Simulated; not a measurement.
# CsO10Ba2Nb3, r2SCAN +U: a self-consistent calculation at fixed positions

Program: an electronic-structure code (development build), plane waves with its own PAW datasets. The cell is strained, with displaced atoms. It was generated, and needn't be a real material.

## Input

Lengths are in Å, energies in eV and positions fractional. Keys for the starting density, mixing and convergence are left out.

```yaml
crystal:
  lattice:
    - [4.038709, 0.048728, 0.023953]
    - [0.048728, 3.989694, -0.043432]
    - [0.093842, -0.170154, 15.989459]
  atoms:
    - { symbol: Cs, position: [0.501795, 0.476945, 0.499207] }
    - { symbol: O, position: [0.001483, 0.978585, 0.401114] }
    - { symbol: O, position: [0.996566, 0.984993, 0.596818] }
    - { symbol: O, position: [0.011412, 0.520009, 0.262995] }
    - { symbol: O, position: [0.484521, 0.990446, 0.272341] }
    - { symbol: O, position: [0.017238, 0.491864, 0.730499] }
    - { symbol: O, position: [0.487331, 0.988082, 0.730963] }
    - { symbol: Ba, position: [0.498148, 0.495908, 0.142646] }
    - { symbol: Ba, position: [0.478411, 0.51394, 0.854787] }
    - { symbol: Nb, position: [0.991694, 0.001458, 0.291244] }
    - { symbol: Nb, position: [0.003199, 0.00634, 0.707433] }
    - { symbol: O, position: [0.017605, 0.984703, 0.121168] }
    - { symbol: O, position: [0.990782, 0.014105, 0.878562] }
    - { symbol: O, position: [0.005459, 0.500827, 0.002836] }
    - { symbol: O, position: [0.508656, 0.992347, 0.997313] }
    - { symbol: Nb, position: [0.001057, 0.972983, 0.001818] }
kpoints:
  mp_grid: { grid: [5, 5, 2], shift: [0.5, 0.5, 0.0] }
magnetization:
  spin_polarized: false
scf:
  occupations: { method: fermi_dirac, width: 0.0981 }
  lower_state_search: "off"
hamiltonian:
  pseudopotentials: { kind: paw }
  xc: r2scan
  hubbard:
    projectors: all-electron-ortho-atomic
    sites: [{ species: Nb, l: d, u_eff: 2.21 }]
basis:
  ecutwfc: 500
```

## Result

- Free energy: -37006.8471 eV per cell, -2312.9279 eV per atom (its zero depends on the PAW datasets)
- Energy extrapolated to zero smearing: -37006.8471 eV per cell
- Valence electrons: 128
- k-points at the start of the run: 26
- Spin: not polarised

Electrons near each atom are the smooth valence density's integral over a sphere (radii in Å: Cs 1.40, O 0.95, Ba 1.40, Nb 1.40). The spheres may overlap, only waves up to 11 Å⁻¹ are summed, and the values aren't ionic charges.

| Atom | Electrons |
|---|---|
| Cs 1 | 6.68 |
| O 2 | 5.75 |
| O 3 | 5.74 |
| O 4 | 5.78 |
| O 5 | 5.76 |
| O 6 | 5.78 |
| O 7 | 5.76 |
| Ba 8 | 7.38 |
| Ba 9 | 7.38 |
| Nb 10 | 11.94 |
| Nb 11 | 11.92 |
| O 12 | 5.76 |
| O 13 | 5.72 |
| O 14 | 5.83 |
| O 15 | 5.80 |
| Nb 16 | 12.08 |

Eigenvalues of the Hubbard occupation matrices (for one spin):

- Nb 10 4d: 0.23 0.30 0.30 0.32 0.36
- Nb 11 4d: 0.23 0.30 0.30 0.32 0.36
- Nb 16 4d: 0.25 0.29 0.30 0.34 0.36

Long-wave Fourier components of the smooth valence density, as the integral over the cell of the density times exp(-iG·r), in electrons:

| h k l | d, Å | Re | Im |
|---|---|---|---|
| 0 0 1 | 15.986 | 17.3 | -0.17 |
| 0 0 2 | 7.993 | -11.4 | -0.59 |
| 0 0 3 | 5.329 | 20.2 | -0.42 |
| 1 0 0 | 4.038 | 31.1 | -2.52 |
| 0 0 4 | 3.996 | 22.5 | -0.32 |
| 0 1 0 | 3.988 | 30.9 | 3.31 |
| 1 0 1 | 3.926 | 2.06 | -0.92 |
| 1 0 -1 | 3.903 | 1.12 | -0.18 |
| 0 1 -1 | 3.889 | -0.59 | 1.56 |
| 0 1 1 | 3.850 | 2.33 | 1.59 |
| 1 0 2 | 3.622 | -4.30 | 0.68 |
| 0 1 -2 | 3.600 | -3.63 | -0.12 |
| 1 0 -2 | 3.586 | -3.28 | 2.97 |
| 0 1 2 | 3.538 | -3.58 | 1.34 |

This state isn't known to be the ground state.
